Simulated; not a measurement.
# S12Ga4, PBE: a self-consistent calculation at fixed positions

Program: an electronic-structure code (development build), plane waves with its own PAW datasets. The cell is a known structure type with other elements put in, then strained and with its atoms displaced. It was generated, and needn't be a real material.

## Input

Lengths are in Å, energies in eV and positions fractional. Keys for the starting density, mixing and convergence are left out.

```yaml
crystal:
  lattice:
    - [7.898631, -0.015001, 0.007961]
    - [-0.009522, 5.006986, -0.001947]
    - [-2.970085, 0.00205, 9.272769]
  atoms:
    - { symbol: S, position: [0.332143, 0.232383, 0.208851] }
    - { symbol: S, position: [0.663614, 0.754882, 0.29386] }
    - { symbol: S, position: [0.665142, 0.757808, 0.784913] }
    - { symbol: S, position: [0.333106, 0.257005, 0.708256] }
    - { symbol: S, position: [0.338292, 0.750926, 0.954188] }
    - { symbol: S, position: [0.676466, 0.250787, 0.55115] }
    - { symbol: S, position: [0.681876, 0.263936, 0.05003] }
    - { symbol: S, position: [0.324577, 0.756541, 0.44486] }
    - { symbol: S, position: [0.999164, 0.243505, 0.87546] }
    - { symbol: S, position: [0.001032, 0.731542, 0.620217] }
    - { symbol: S, position: [0.997288, 0.77248, 0.124398] }
    - { symbol: S, position: [0.986228, 0.258566, 0.373984] }
    - { symbol: Ga, position: [0.19311, 0.98173, 0.049346] }
    - { symbol: Ga, position: [0.798087, 0.496029, 0.454262] }
    - { symbol: Ga, position: [0.798453, 0.994276, 0.942886] }
    - { symbol: Ga, position: [0.189984, 0.51072, 0.550621] }
kpoints:
  mp_grid: { grid: [3, 4, 2], shift: [0.5, 0.5, 0.5] }
magnetization:
  spin_polarized: false
scf:
  occupations: { method: gaussian, width: 0.1846 }
  lower_state_search: "off"
hamiltonian:
  pseudopotentials: { kind: paw }
  xc: pbe
basis:
  ecutwfc: 420
```

## Result

- Free energy: -25946.6304 eV per cell, -1621.6644 eV per atom (its zero depends on the PAW datasets)
- Energy extrapolated to zero smearing: -25946.4314 eV per cell
- Valence electrons: 124
- k-points at the start of the run: 12
- Spin: not polarised

Electrons near each atom are the smooth valence density's integral over a sphere (radii in Å: S 1.32, Ga 1.40). The spheres may overlap, only waves up to 11 Å⁻¹ are summed, and the values aren't ionic charges.

| Atom | Electrons |
|---|---|
| S 1 | 5.16 |
| S 2 | 5.14 |
| S 3 | 5.26 |
| S 4 | 5.14 |
| S 5 | 5.17 |
| S 6 | 5.26 |
| S 7 | 5.11 |
| S 8 | 5.11 |
| S 9 | 5.17 |
| S 10 | 5.32 |
| S 11 | 5.26 |
| S 12 | 5.18 |
| Ga 13 | 13.07 |
| Ga 14 | 13.17 |
| Ga 15 | 13.05 |
| Ga 16 | 13.01 |

Long-wave Fourier components of the smooth valence density, as its integral over the cell times exp(-iG·r), in electrons:

| h k l | d, Å | Re | Im |
|---|---|---|---|
| 0 0 1 | 9.276 | -0.52 | 0.60 |
| 1 0 0 | 7.525 | 16.5 | 1.27 |
| 1 0 -1 | 6.972 | 0.36 | -0.77 |
| 1 0 1 | 5.130 | -1.08 | -0.40 |
| 0 1 0 | 5.007 | 0.45 | 2.12 |
| 0 0 2 | 4.638 | 33.9 | 0.06 |
| 1 0 -2 | 4.626 | 35.7 | 1.25 |
| 0 1 -1 | 4.407 | 40.8 | 1.61 |
| 0 1 1 | 4.405 | 41.2 | 0.16 |
| 1 -1 0 | 4.176 | -2.70 | -0.58 |
| 1 1 0 | 4.161 | 1.98 | -0.40 |
| 1 -1 -1 | 4.073 | 27.0 | 0.03 |
| 1 1 -1 | 4.061 | 26.6 | 1.34 |
| 2 0 -1 | 3.927 | -0.12 | 0.89 |

This state isn't known to be the ground state.
